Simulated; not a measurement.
# Cr2Sn10Ca2, PBE: a self-consistent calculation at fixed positions

Program: an electronic-structure code (development build), plane waves with its own PAW datasets. The cell is a known structure type with other elements put in, at an estimated volume. It was generated, and needn't be a real material.

## Input

Lengths are in Å, energies in eV and positions fractional. Keys for the starting density, mixing and convergence are left out.

```yaml
crystal:
  lattice:
    - [5.555492, 3.992798, 0.0]
    - [5.555492, -3.992798, 0.0]
    - [4.052653, 0.0, -8.36469]
  atoms:
    - { symbol: Cr, position: [0.0, 0.0, 0.0] }
    - { symbol: Cr, position: [0.0, 0.0, 0.5] }
    - { symbol: Sn, position: [0.7497, 0.7957, 0.1174] }
    - { symbol: Sn, position: [0.2043, 0.2503, 0.3826] }
    - { symbol: Sn, position: [0.2503, 0.2043, 0.8826] }
    - { symbol: Sn, position: [0.7957, 0.7497, 0.6174] }
    - { symbol: Ca, position: [0.5426, 0.4574, 0.75] }
    - { symbol: Ca, position: [0.4574, 0.5426, 0.25] }
    - { symbol: Sn, position: [0.7163, 0.3031, 0.0291] }
    - { symbol: Sn, position: [0.6969, 0.2837, 0.4709] }
    - { symbol: Sn, position: [0.2837, 0.6969, 0.9709] }
    - { symbol: Sn, position: [0.3031, 0.7163, 0.5291] }
    - { symbol: Sn, position: [0.9279, 0.0721, 0.75] }
    - { symbol: Sn, position: [0.0721, 0.9279, 0.25] }
kpoints:
  mp_grid: { grid: [3, 3, 2], shift: [0.5, 0.5, 0.5] }
magnetization:
  spin_polarized: false
scf:
  occupations: { method: fermi_dirac }
  lower_state_search: "off"
hamiltonian:
  pseudopotentials: { kind: paw }
  xc: pbe
basis:
  ecutwfc: 420
```

## Result

- Free energy: -70621.0536 eV per cell, -5044.3610 eV per atom (its zero depends on the PAW datasets)
- Energy extrapolated to zero smearing: -70620.8905 eV per cell
- Valence electrons: 188
- k-points at the start of the run: 6
- Spin: not polarised

Electrons near each atom are the smooth valence density's integral over a sphere (radii in Å: Cr 1.40, Sn 1.40, Ca 1.40). The spheres may overlap, only waves up to 11 Å⁻¹ are summed, and the values aren't ionic charges.

| Atom | Electrons |
|---|---|
| Cr 1 | 14.59 |
| Cr 2 | 14.59 |
| Sn 3 | 12.41 |
| Sn 4 | 12.41 |
| Sn 5 | 12.41 |
| Sn 6 | 12.41 |
| Ca 7 | 8.89 |
| Ca 8 | 8.89 |
| Sn 9 | 12.38 |
| Sn 10 | 12.38 |
| Sn 11 | 12.38 |
| Sn 12 | 12.38 |
| Sn 13 | 12.46 |
| Sn 14 | 12.46 |

Long-wave Fourier components of the smooth valence density, as its integral over the cell times exp(-iG·r), in electrons:

| h k l | d, Å | Re | Im |
|---|---|---|---|
| 0 1 0 | 6.240 | 24.5 | 0.00 |
| 1 0 0 | 6.240 | 24.5 | 0.00 |
| 0 1 1 | 5.817 | 7.92 | 0.00 |
| 1 0 1 | 5.817 | -7.92 | 0.00 |
| 1 1 0 | 5.000 | 63.6 | 0.00 |
| 0 1 -1 | 4.454 | -3.05 | 0.00 |
| 1 0 -1 | 4.454 | 3.05 | 0.00 |
| 1 1 2 | 4.246 | 32.2 | 0.00 |
| 0 0 2 | 4.182 | 30.2 | 0.00 |
| 0 1 2 | 4.016 | 47.7 | 0.00 |
| 1 0 2 | 4.016 | 47.7 | 0.00 |
| 1 -1 0 | 3.993 | 51.1 | 0.00 |
| 1 -1 -1 | 3.603 | 4.36 | 0.00 |
| 1 -1 1 | 3.603 | -4.36 | 0.00 |

This state isn't known to be the ground state.
